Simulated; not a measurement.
# Na2Ta2Ge2O10, r2SCAN: a self-consistent calculation at fixed positions

Program: an electronic-structure code (development build), plane waves with its own PAW datasets. The cell is strained, with displaced atoms. It was generated, and needn't be a real material.

## Input

Lengths are in Å, energies in eV and positions fractional. Keys for the starting density, mixing and convergence are left out.

```yaml
crystal:
  lattice:
    - [3.483053, 4.66124, -0.005268]
    - [3.508959, -4.681117, 0.08487]
    - [3.102929, 0.058873, -6.881082]
  atoms:
    - { symbol: Na, position: [0.316134, 0.665355, 0.251352] }
    - { symbol: Na, position: [0.678223, 0.32652, 0.74562] }
    - { symbol: Ta, position: [0.995359, 0.006128, 0.004767] }
    - { symbol: Ta, position: [0.014996, 0.996298, 0.500587] }
    - { symbol: Ge, position: [0.318855, 0.679982, 0.749809] }
    - { symbol: Ge, position: [0.685839, 0.327795, 0.240775] }
    - { symbol: O, position: [0.065627, 0.93574, 0.243772] }
    - { symbol: O, position: [0.936435, 0.063984, 0.748607] }
    - { symbol: O, position: [0.638438, 0.762312, 0.589412] }
    - { symbol: O, position: [0.238424, 0.365459, 0.919687] }
    - { symbol: O, position: [0.369766, 0.253013, 0.409937] }
    - { symbol: O, position: [0.7534, 0.63499, 0.090756] }
    - { symbol: O, position: [0.299511, 0.888934, 0.894764] }
    - { symbol: O, position: [0.101349, 0.696211, 0.61875] }
    - { symbol: O, position: [0.693969, 0.113492, 0.11213] }
    - { symbol: O, position: [0.899226, 0.304281, 0.384883] }
kpoints:
  mp_grid: { grid: [4, 4, 3], shift: [0.0, 0.0, 0.5] }
magnetization:
  spin_polarized: false
scf:
  occupations: { method: gaussian, width: 0.0295 }
  lower_state_search: "off"
hamiltonian:
  pseudopotentials: { kind: paw }
  xc: r2scan
basis:
  ecutwfc: 500
```

## Result

- Free energy: -37170.1773 eV per cell, -2323.1361 eV per atom (its zero depends on the PAW datasets)
- Energy extrapolated to zero smearing: -37170.1773 eV per cell
- Valence electrons: 132
- k-points at the start of the run: 26
- Spin: not polarised

Electrons near each atom are the smooth valence density's integral over a sphere (radii in Å: Na 1.40, Ta 1.40, Ge 1.40, O 0.95). The spheres may overlap, only waves up to 11 Å⁻¹ are summed, and the values aren't ionic charges.

| Atom | Electrons |
|---|---|
| Na 1 | 8.23 |
| Na 2 | 8.22 |
| Ta 3 | 11.43 |
| Ta 4 | 11.38 |
| Ge 5 | 14.23 |
| Ge 6 | 14.44 |
| O 7 | 5.81 |
| O 8 | 5.79 |
| O 9 | 5.75 |
| O 10 | 5.74 |
| O 11 | 5.76 |
| O 12 | 5.77 |
| O 13 | 5.72 |
| O 14 | 5.76 |
| O 15 | 5.79 |
| O 16 | 5.70 |

Long-wave Fourier components of the smooth valence density, as its integral over the cell times exp(-iG·r), in electrons:

| h k l | d, Å | Re | Im |
|---|---|---|---|
| 0 0 1 | 6.915 | 1.13 | -0.72 |
| 0 1 0 | 5.316 | 9.33 | -0.16 |
| 1 0 0 | 5.251 | 12.0 | -0.52 |
| 1 0 1 | 5.098 | 12.3 | 0.64 |
| 0 1 1 | 5.076 | -13.4 | 0.11 |
| 1 -1 0 | 4.670 | -0.49 | -0.42 |
| 1 -1 1 | 3.906 | -13.0 | 0.10 |
| 1 -1 -1 | 3.836 | 11.6 | 1.34 |
| 0 1 -1 | 3.681 | 16.6 | -1.72 |
| 1 0 -1 | 3.631 | -15.5 | 0.94 |
| 1 1 1 | 3.488 | 0.69 | -0.25 |
| 1 0 2 | 3.481 | 37.1 | -1.20 |
| 0 0 2 | 3.458 | -17.7 | -2.81 |
| 0 1 2 | 3.449 | 36.4 | -1.07 |

This state isn't known to be the ground state.
